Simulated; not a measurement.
# S4GeHgCu2, a composed functional: a self-consistent calculation at fixed positions

Program: an electronic-structure code (development build), plane waves with its own PAW datasets. The cell is strained, with displaced atoms. It was generated, and needn't be a real material.

## Input

Lengths are in Å, energies in eV and positions fractional. Keys for the starting density, mixing and convergence are left out.

```yaml
crystal:
  lattice:
    - [-0.025064, 5.43265, 0.046741]
    - [5.435662, -0.025064, -0.008644]
    - [2.713602, 2.658893, -5.201049]
  atoms:
    - { symbol: S, position: [0.384998, 0.387989, 0.746783] }
    - { symbol: S, position: [0.601821, 0.149197, 0.268237] }
    - { symbol: S, position: [0.849852, 0.854227, 0.73729] }
    - { symbol: S, position: [0.148684, 0.590661, 0.254352] }
    - { symbol: Ge, position: [0.501776, 0.515791, 0.995597] }
    - { symbol: Hg, position: [0.005617, 0.988164, 0.974605] }
    - { symbol: Cu, position: [0.751165, 0.280129, 0.491002] }
    - { symbol: Cu, position: [0.230001, 0.762288, 0.496312] }
kpoints:
  mp_grid: { grid: [4, 4, 4], shift: [0.5, 0.0, 0.0] }
magnetization:
  spin_polarized: false
scf:
  occupations: { method: methfessel_paxton, width: 0.0601 }
  lower_state_search: "off"
hamiltonian:
  pseudopotentials: { kind: paw }
  xc: { exchange: slater, correlation: vwn5 }
basis:
  ecutwfc: 420
```

## Result

- Free energy: -34332.4263 eV per cell, -4291.5533 eV per atom (its zero depends on the PAW datasets)
- Energy extrapolated to zero smearing: -34332.4263 eV per cell
- Valence electrons: 96
- k-points at the start of the run: 32
- Spin: not polarised

Electrons near each atom are the smooth valence density's integral over a sphere (radii in Å: S 1.32, Ge 1.40, Hg 1.40, Cu 1.40). The spheres may overlap, only waves up to 11 Å⁻¹ are summed, and the values aren't ionic charges.

| Atom | Electrons |
|---|---|
| S 1 | 5.43 |
| S 2 | 5.38 |
| S 3 | 5.59 |
| S 4 | 5.54 |
| Ge 5 | 13.53 |
| Hg 6 | 18.74 |
| Cu 7 | 18.88 |
| Cu 8 | 18.75 |

Long-wave Fourier components of the smooth valence density, as its integral over the cell times exp(-iG·r), in electrons:

| h k l | d, Å | Re | Im |
|---|---|---|---|
| 0 0 1 | 5.220 | -6.91 | 1.60 |
| 1 0 0 | 4.853 | 5.26 | -0.58 |
| 0 1 1 | 4.827 | 3.45 | 5.02 |
| 0 1 0 | 4.815 | 1.01 | 2.06 |
| 1 0 1 | 4.785 | 1.49 | 1.42 |
| 1 -1 0 | 3.860 | -5.67 | -6.41 |
| 1 1 1 | 3.825 | -6.41 | 1.96 |
| 1 -1 -1 | 3.125 | 51.5 | -9.03 |
| 1 1 0 | 3.100 | 51.2 | 8.09 |
| 1 -1 1 | 3.082 | 51.2 | 19.2 |
| 1 1 2 | 3.071 | 51.2 | -6.36 |
| 1 0 -1 | 2.953 | 1.27 | -2.40 |
| 0 1 2 | 2.935 | 2.93 | 5.49 |
| 0 1 -1 | 2.926 | 5.74 | -0.39 |

This state isn't known to be the ground state.
